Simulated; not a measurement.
# PS2, a composed functional: a self-consistent calculation at fixed positions

Program: an electronic-structure code (development build), plane waves with its own PAW datasets. The cell is a known structure type with other elements put in, at an estimated volume. It was generated, and needn't be a real material.

## Input

Lengths are in Å, energies in eV and positions fractional. Keys for the starting density, mixing and convergence are left out.

```yaml
crystal:
  lattice:
    - [1.686992, 2.921952, 0.0]
    - [-1.686992, 2.921952, 0.0]
    - [0.0, 0.0, 4.807679]
  atoms:
    - { symbol: P, position: [0.0, 0.0, 0.0] }
    - { symbol: S, position: [0.6667, 0.6666, 0.2859] }
    - { symbol: S, position: [0.3333, 0.3334, 0.7141] }
kpoints:
  mp_grid: { grid: [6, 6, 4], shift: [0.0, 0.0, 0.5] }
magnetization:
  spin_polarized: false
scf:
  occupations: { method: fermi_dirac, width: 0.0275 }
  lower_state_search: "off"
hamiltonian:
  pseudopotentials: { kind: paw }
  xc: { exchange: rpw86, correlation: pbe }
basis:
  ecutwfc: 420
```

## Result

- Free energy: -2600.3959 eV per cell, -866.7986 eV per atom (its zero depends on the PAW datasets)
- Energy extrapolated to zero smearing: -2600.3950 eV per cell
- Valence electrons: 17
- k-points at the start of the run: 42
- Spin: not polarised

Electrons near each atom are the smooth valence density's integral over a sphere (radii in Å: P 1.39, S 1.32). The spheres may overlap, only waves up to 11 Å⁻¹ are summed, and the values aren't ionic charges.

| Atom | Electrons |
|---|---|
| P 1 | 4.69 |
| S 2 | 5.37 |
| S 3 | 5.37 |

Long-wave Fourier components of the smooth valence density, as its integral over the cell times exp(-iG·r), in electrons:

| h k l | d, Å | Re | Im |
|---|---|---|---|
| 0 0 1 | 4.808 | 1.30 | 0.00 |
| 0 1 0 | 2.922 | -0.90 | 0.00 |
| 1 1 0 | 2.922 | -0.90 | 0.00 |
| 1 0 0 | 2.922 | -0.90 | 0.00 |
| 0 1 1 | 2.497 | 4.45 | 0.00 |
| 0 1 -1 | 2.497 | -1.62 | 0.00 |
| 1 0 1 | 2.497 | 4.46 | 0.00 |
| 1 0 -1 | 2.497 | -1.62 | 0.00 |
| 1 1 1 | 2.497 | -1.62 | 0.00 |
| 1 1 -1 | 2.497 | 4.46 | 0.00 |
| 0 0 2 | 2.404 | -1.98 | 0.00 |
| 0 1 2 | 1.856 | 0.26 | 0.00 |
| 0 1 -2 | 1.856 | 1.01 | 0.00 |
| 1 0 2 | 1.856 | 0.26 | 0.00 |

This state isn't known to be the ground state.
